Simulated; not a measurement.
# S8EuMo6, PBE: a self-consistent calculation at fixed positions

Program: an electronic-structure code (development build), plane waves with its own PAW datasets. The cell is a slab in vacuum. It was generated, and needn't be a real material.

## Input

Lengths are in Å, energies in eV and positions fractional. Keys for the starting density, mixing and convergence are left out.

```yaml
crystal:
  lattice:
    - [6.579574, 0.0, 0.0]
    - [0.133312, -6.560286, 0.0]
    - [0.0, 0.0, 17.883407]
  atoms:
    - { symbol: S, position: [0.252944, 0.235955, 0.112223] }
    - { symbol: S, position: [0.812206, 0.766073, 0.302995] }
    - { symbol: Eu, position: [0.003616, 0.000269, 0.025059] }
    - { symbol: S, position: [0.370001, 0.790775, 0.070917] }
    - { symbol: S, position: [0.778452, 0.122216, 0.172632] }
    - { symbol: S, position: [0.159887, 0.405556, 0.308771] }
    - { symbol: S, position: [0.6175, 0.274531, 0.346453] }
    - { symbol: S, position: [0.282417, 0.877813, 0.245278] }
    - { symbol: S, position: [0.868801, 0.598023, 0.126091] }
    - { symbol: Mo, position: [0.191551, 0.542776, 0.173068] }
    - { symbol: Mo, position: [0.56878, 0.429161, 0.116268] }
    - { symbol: Mo, position: [0.432479, 0.207387, 0.224645] }
    - { symbol: Mo, position: [0.782797, 0.427352, 0.241447] }
    - { symbol: Mo, position: [0.49358, 0.550091, 0.304419] }
    - { symbol: Mo, position: [0.565652, 0.780219, 0.19278] }
kpoints:
  mp_grid: { grid: [3, 3, 1], shift: [0.5, 0.5, 0.0] }
magnetization:
  spin_polarized: false
scf:
  occupations: { method: fermi_dirac }
  lower_state_search: "off"
hamiltonian:
  pseudopotentials: { kind: paw }
  xc: pbe
basis:
  ecutwfc: 420
```

## Result

- Free energy: -45718.2157 eV per cell, -3047.8810 eV per atom (its zero depends on the PAW datasets)
- Energy extrapolated to zero smearing: -45717.6278 eV per cell
- Valence electrons: 149
- k-points at the start of the run: 5
- Spin: not polarised

Electrons near each atom are the smooth valence density's integral over a sphere (radii in Å: S 1.32, Eu 1.40, Mo 1.40). The spheres may overlap, only waves up to 11 Å⁻¹ are summed, and the values aren't ionic charges.

| Atom | Electrons |
|---|---|
| S 1 | 5.65 |
| S 2 | 5.29 |
| Eu 3 | 14.73 |
| S 4 | 5.29 |
| S 5 | 5.47 |
| S 6 | 5.34 |
| S 7 | 5.68 |
| S 8 | 5.62 |
| S 9 | 5.73 |
| Mo 10 | 12.80 |
| Mo 11 | 12.92 |
| Mo 12 | 12.96 |
| Mo 13 | 13.18 |
| Mo 14 | 13.27 |
| Mo 15 | 13.03 |

Long-wave Fourier components of the smooth valence density, as its integral over the cell times exp(-iG·r), in electrons:

| h k l | d, Å | Re | Im |
|---|---|---|---|
| 0 0 1 | 17.883 | 45.4 | -115 |
| 0 0 2 | 8.942 | -50.7 | -42.2 |
| 1 0 0 | 6.578 | -23.6 | 3.43 |
| 0 1 0 | 6.560 | -24.8 | -3.41 |
| 1 0 1 | 6.174 | 11.1 | 24.5 |
| 1 0 -1 | 6.174 | 1.63 | -33.5 |
| 0 1 1 | 6.159 | 3.73 | 32.3 |
| 0 1 -1 | 6.159 | 10.7 | -28.8 |
| 0 0 3 | 5.961 | -10.7 | 15.6 |
| 1 0 2 | 5.299 | 25.5 | -2.43 |
| 1 0 -2 | 5.299 | 34.3 | -9.79 |
| 0 1 2 | 5.289 | 31.4 | 6.03 |
| 0 1 -2 | 5.289 | 29.3 | -0.85 |
| 1 1 0 | 4.693 | 17.8 | -2.99 |

This state isn't known to be the ground state.
